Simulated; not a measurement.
# Sn6Lu6Ir4, r2SCAN: a self-consistent calculation at fixed positions

Program: an electronic-structure code (development build), plane waves with its own PAW datasets. The cell is a known structure type with other elements put in, at an estimated volume. It was generated, and needn't be a real material.

## Input

Lengths are in Å, energies in eV and positions fractional. Keys for the starting density, mixing and convergence are left out.

```yaml
crystal:
  lattice:
    - [4.472408, 0.0, 0.0]
    - [2.236204, -5.343295, 0.0]
    - [0.0, 0.0, -14.669288]
  atoms:
    - { symbol: Sn, position: [0.848, 0.304, 0.75] }
    - { symbol: Sn, position: [0.152, 0.696, 0.25] }
    - { symbol: Lu, position: [0.41515, 0.1697, 0.88946] }
    - { symbol: Lu, position: [0.58485, 0.8303, 0.38946] }
    - { symbol: Lu, position: [0.58485, 0.8303, 0.11054] }
    - { symbol: Lu, position: [0.41515, 0.1697, 0.61054] }
    - { symbol: Ir, position: [0.70089, 0.59822, 0.898] }
    - { symbol: Ir, position: [0.29911, 0.40178, 0.398] }
    - { symbol: Ir, position: [0.29911, 0.40178, 0.102] }
    - { symbol: Ir, position: [0.70089, 0.59822, 0.602] }
    - { symbol: Sn, position: [0.122, 0.756, 0.96474] }
    - { symbol: Sn, position: [0.878, 0.244, 0.46474] }
    - { symbol: Sn, position: [0.878, 0.244, 0.03526] }
    - { symbol: Sn, position: [0.122, 0.756, 0.53526] }
    - { symbol: Lu, position: [0.14125, 0.7175, 0.75] }
    - { symbol: Lu, position: [0.85875, 0.2825, 0.25] }
kpoints:
  mp_grid: { grid: [4, 4, 2], shift: [0.0, 0.5, 0.0] }
magnetization:
  spin_polarized: false
scf:
  occupations: { method: fermi_dirac }
  lower_state_search: "off"
hamiltonian:
  pseudopotentials: { kind: paw }
  xc: r2scan
basis:
  ecutwfc: 500
```

## Result

- Free energy: -172501.5304 eV per cell, -10781.3457 eV per atom (its zero depends on the PAW datasets)
- Energy extrapolated to zero smearing: -172501.3989 eV per cell
- Valence electrons: 302
- k-points at the start of the run: 12
- Spin: not polarised

Electrons near each atom are the smooth valence density's integral over a sphere (radii in Å: Sn 1.40, Lu 1.40, Ir 1.40). The spheres may overlap, only waves up to 11 Å⁻¹ are summed, and the values aren't ionic charges.

| Atom | Electrons |
|---|---|
| Sn 1 | 12.56 |
| Sn 2 | 12.56 |
| Lu 3 | 22.80 |
| Lu 4 | 22.80 |
| Lu 5 | 22.80 |
| Lu 6 | 22.80 |
| Ir 7 | 16.12 |
| Ir 8 | 16.12 |
| Ir 9 | 16.12 |
| Ir 10 | 16.12 |
| Sn 11 | 12.60 |
| Sn 12 | 12.60 |
| Sn 13 | 12.60 |
| Sn 14 | 12.60 |
| Lu 15 | 22.76 |
| Lu 16 | 22.76 |

Long-wave Fourier components of the smooth valence density, as its integral over the cell times exp(-iG·r), in electrons:

| h k l | d, Å | Re | Im |
|---|---|---|---|
| 0 0 2 | 7.335 | 8.39 | 0.00 |
| 0 1 0 | 5.343 | -19.6 | 0.00 |
| 0 1 1 | 5.021 | -2.02 | 0.00 |
| 0 1 -1 | 5.021 | 2.02 | 0.00 |
| 0 1 2 | 4.319 | 11.6 | 0.00 |
| 0 1 -2 | 4.319 | 11.6 | 0.00 |
| 1 0 0 | 4.126 | -17.9 | 0.00 |
| 1 1 0 | 4.126 | -17.9 | 0.00 |
| 1 0 1 | 3.972 | 17.3 | 0.00 |
| 1 0 -1 | 3.972 | -17.3 | 0.00 |
| 1 1 1 | 3.972 | -17.3 | 0.00 |
| 1 1 -1 | 3.972 | 17.3 | 0.00 |
| 0 0 4 | 3.667 | -29.7 | 0.00 |
| 0 1 3 | 3.607 | 27.9 | 0.00 |

This state isn't known to be the ground state.
